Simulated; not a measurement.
# F6W2K2, a composed functional: a self-consistent calculation at fixed positions

Program: an electronic-structure code (development build), plane waves with its own PAW datasets. The cell is a known structure type with other elements put in, then strained and with its atoms displaced. It was generated, and needn't be a real material.

## Input

Lengths are in Å, energies in eV and positions fractional. Keys for the starting density, mixing and convergence are left out.

```yaml
crystal:
  lattice:
    - [-3.096715, 3.101245, 4.003625]
    - [3.003618, -2.929097, 3.803506]
    - [3.017201, 2.849582, -3.873745]
  atoms:
    - { symbol: F, position: [0.755297, 0.262375, 0.506414] }
    - { symbol: F, position: [0.269644, 0.768401, 0.532467] }
    - { symbol: W, position: [0.494085, 0.99289, 0.494874] }
    - { symbol: W, position: [0.00269, 0.507791, 0.498415] }
    - { symbol: K, position: [0.229246, 0.239087, 0.971767] }
    - { symbol: K, position: [0.772187, 0.753034, 0.009582] }
    - { symbol: F, position: [0.716883, 0.211296, 0.934017] }
    - { symbol: F, position: [0.233719, 0.263436, 0.506147] }
    - { symbol: F, position: [0.249019, 0.783526, 0.031195] }
    - { symbol: F, position: [0.774425, 0.757051, 0.503838] }
kpoints:
  mp_grid: { grid: [2, 2, 3], shift: [0, 0, 0] }
magnetization:
  spin_polarized: false
scf:
  occupations: { method: fermi_dirac, width: 0.0174 }
hamiltonian:
  pseudopotentials: { kind: paw }
  xc:
    exchange: pbe
    correlation: pbe
    exx: { coeff: 0.114, omega: 0.162 }
basis:
  ecutwfc: 420
```

## Result

The hybrid ran on the mesh above. Its free energy and density were then corrected to a 4×4×4 mesh, by adding the change that a PBE run showed between the two meshes.

- Free energy: -28691.2580 eV per cell, -2869.1258 eV per atom (its zero depends on the PAW datasets)
- Valence electrons: 88
- k-points at the start of the run: 8
- Spin: not polarised

Electrons near each atom are the smooth valence density's integral over a sphere (radii in Å: F 0.96, W 1.40, K 1.40). The spheres may overlap, only waves up to 11 Å⁻¹ are summed, and the values aren't ionic charges.

| Atom | Electrons |
|---|---|
| F 1 | 6.84 |
| F 2 | 6.89 |
| W 3 | 13.27 |
| W 4 | 12.92 |
| K 5 | 7.87 |
| K 6 | 7.87 |
| F 7 | 6.85 |
| F 8 | 6.77 |
| F 9 | 6.81 |
| F 10 | 6.77 |

Long-wave Fourier components of the smooth valence density, as its integral over the cell times exp(-iG·r), in electrons:

| h k l | d, Å | Re | Im |
|---|---|---|---|
| 1 0 0 | 4.830 | 1.67 | -0.71 |
| 1 0 -1 | 4.818 | 0.59 | 0.27 |
| 0 1 0 | 4.713 | 3.33 | 1.04 |
| 0 1 -1 | 4.632 | -1.05 | -0.60 |
| 1 -1 0 | 4.285 | -19.3 | -1.48 |
| 0 0 1 | 4.176 | -19.7 | 3.46 |
| 1 1 -1 | 3.900 | 18.7 | 0.30 |
| 1 -1 -1 | 3.009 | 14.9 | -0.08 |
| 1 -1 1 | 2.973 | 13.8 | -2.55 |
| 2 0 -1 | 2.955 | -14.0 | -1.01 |
| 1 1 0 | 2.871 | -13.8 | 0.03 |
| 1 1 -2 | 2.830 | -13.2 | 1.45 |
| 0 2 -1 | 2.818 | -12.6 | -0.54 |
| 2 -1 -1 | 2.595 | -4.80 | -0.44 |

This state isn't known to be the ground state.
